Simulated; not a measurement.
# Pb2H4, PBE: a self-consistent calculation at fixed positions

Program: an electronic-structure code (development build), plane waves with its own PAW datasets. The cell is a known structure type with other elements put in, at an estimated volume. It was generated, and needn't be a real material.

## Input

Lengths are in Å, energies in eV and positions fractional. Keys for the starting density, mixing and convergence are left out.

```yaml
crystal:
  lattice:
    - [0.0, 3.43939, 3.43939]
    - [3.43939, 0.0, 3.43939]
    - [3.43939, 3.43939, 0.0]
  atoms:
    - { symbol: Pb, position: [0.0, 0.0, 0.0] }
    - { symbol: Pb, position: [0.25, 0.25, 0.25] }
    - { symbol: H, position: [0.625, 0.625, 0.625] }
    - { symbol: H, position: [0.125, 0.625, 0.625] }
    - { symbol: H, position: [0.625, 0.625, 0.125] }
    - { symbol: H, position: [0.625, 0.125, 0.625] }
kpoints:
  mp_grid: { grid: [5, 5, 5], shift: [0.0, 0.0, 0.0] }
magnetization:
  spin_polarized: false
scf:
  occupations: { method: fermi_dirac, width: 0.0133 }
  lower_state_search: "off"
hamiltonian:
  pseudopotentials: { kind: paw }
  xc: pbe
basis:
  ecutwfc: 420
```

## Result

- Free energy: -23869.9784 eV per cell, -3978.3297 eV per atom (its zero depends on the PAW datasets)
- Energy extrapolated to zero smearing: -23869.9768 eV per cell
- Valence electrons: 32
- k-points at the start of the run: 10
- Spin: not polarised

Electrons near each atom are the smooth valence density's integral over a sphere (radii in Å: Pb 1.40, H 0.66). The spheres may overlap, only waves up to 11 Å⁻¹ are summed, and the values aren't ionic charges.

| Atom | Electrons |
|---|---|
| Pb 1 | 11.96 |
| Pb 2 | 11.96 |
| H 3 | 0.50 |
| H 4 | 0.50 |
| H 5 | 0.50 |
| H 6 | 0.50 |

Long-wave Fourier components of the smooth valence density, as its integral over the cell times exp(-iG·r), in electrons:

| h k l | d, Å | Re | Im |
|---|---|---|---|
| 0 0 1 | 3.971 | 8.25 | -8.25 |
| 0 1 0 | 3.971 | 8.25 | -8.25 |
| 1 0 0 | 3.971 | 8.25 | -8.25 |
| 1 1 1 | 3.971 | 8.25 | 8.25 |
| 0 1 -1 | 2.432 | 11.6 | 0.00 |
| 1 0 -1 | 2.432 | 11.6 | 0.00 |
| 1 1 2 | 2.432 | 11.6 | 0.00 |
| 1 2 1 | 2.432 | 11.6 | 0.00 |
| 1 -1 0 | 2.432 | 11.6 | 0.00 |
| 2 1 1 | 2.432 | 11.6 | 0.00 |
| 0 1 2 | 2.074 | 5.11 | 5.11 |
| 0 2 1 | 2.074 | 5.11 | 5.11 |
| 1 0 2 | 2.074 | 5.11 | 5.11 |
| 1 1 -1 | 2.074 | 5.11 | -5.11 |

This state isn't known to be the ground state.
